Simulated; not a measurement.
# HgClO4, PBE0: a self-consistent calculation at fixed positions

Program: an electronic-structure code (development build), plane waves with its own PAW datasets. The cell is a known structure type with other elements put in, at an estimated volume. It was generated, and needn't be a real material.

## Input

Lengths are in Å, energies in eV and positions fractional. Keys for the starting density, mixing and convergence are left out.

```yaml
crystal:
  lattice:
    - [0.0, 3.80033, 3.80033]
    - [3.80033, 0.0, 3.80033]
    - [3.80033, 3.80033, 0.0]
  atoms:
    - { symbol: Hg, position: [0.5, 0.5, 0.5] }
    - { symbol: Cl, position: [0.0, 0.0, 0.0] }
    - { symbol: O, position: [0.127, 0.127, 0.127] }
    - { symbol: O, position: [0.619, 0.127, 0.127] }
    - { symbol: O, position: [0.127, 0.127, 0.619] }
    - { symbol: O, position: [0.127, 0.619, 0.127] }
kpoints:
  mp_grid: { grid: [3, 3, 3], shift: [0, 0, 0] }
magnetization:
  spin_polarized: false
scf:
  occupations: { method: fermi_dirac }
hamiltonian:
  pseudopotentials: { kind: paw }
  xc: pbe0
basis:
  ecutwfc: 420
```

## Result

The hybrid ran on the mesh above. Its free energy and density were then corrected to a 4×4×4 mesh, by adding the change that a PBE run showed between the two meshes.

- Free energy: -17147.9450 eV per cell, -2857.9908 eV per atom (its zero depends on the PAW datasets)
- Valence electrons: 51
- k-points at the start of the run: 4
- Spin: not polarised

Electrons near each atom are the smooth valence density's integral over a sphere (radii in Å: Hg 1.40, Cl 1.28, O 0.95). The spheres may overlap, only waves up to 11 Å⁻¹ are summed, and the values aren't ionic charges.

| Atom | Electrons |
|---|---|
| Hg 1 | 18.20 |
| Cl 2 | 7.56 |
| O 3 | 5.55 |
| O 4 | 5.55 |
| O 5 | 5.55 |
| O 6 | 5.55 |

Long-wave Fourier components of the smooth valence density, as its integral over the cell times exp(-iG·r), in electrons:

| h k l | d, Å | Re | Im |
|---|---|---|---|
| 0 0 1 | 4.388 | -4.05 | -7.63 |
| 0 1 0 | 4.388 | -4.05 | -7.63 |
| 1 0 0 | 4.388 | -4.05 | -7.63 |
| 1 1 1 | 4.388 | -4.05 | 7.63 |
| 0 1 1 | 3.800 | 18.2 | 0.00 |
| 1 0 1 | 3.800 | 18.2 | 0.00 |
| 1 1 0 | 3.800 | 18.2 | 0.00 |
| 0 1 -1 | 2.687 | 13.7 | 0.00 |
| 1 0 -1 | 2.687 | 13.7 | 0.00 |
| 1 1 2 | 2.687 | 13.7 | 0.00 |
| 1 -1 0 | 2.687 | 13.7 | 0.00 |
| 1 2 1 | 2.687 | 13.7 | 0.00 |
| 2 1 1 | 2.687 | 13.7 | 0.00 |
| 0 1 2 | 2.292 | -12.7 | -5.00 |

This state isn't known to be the ground state.
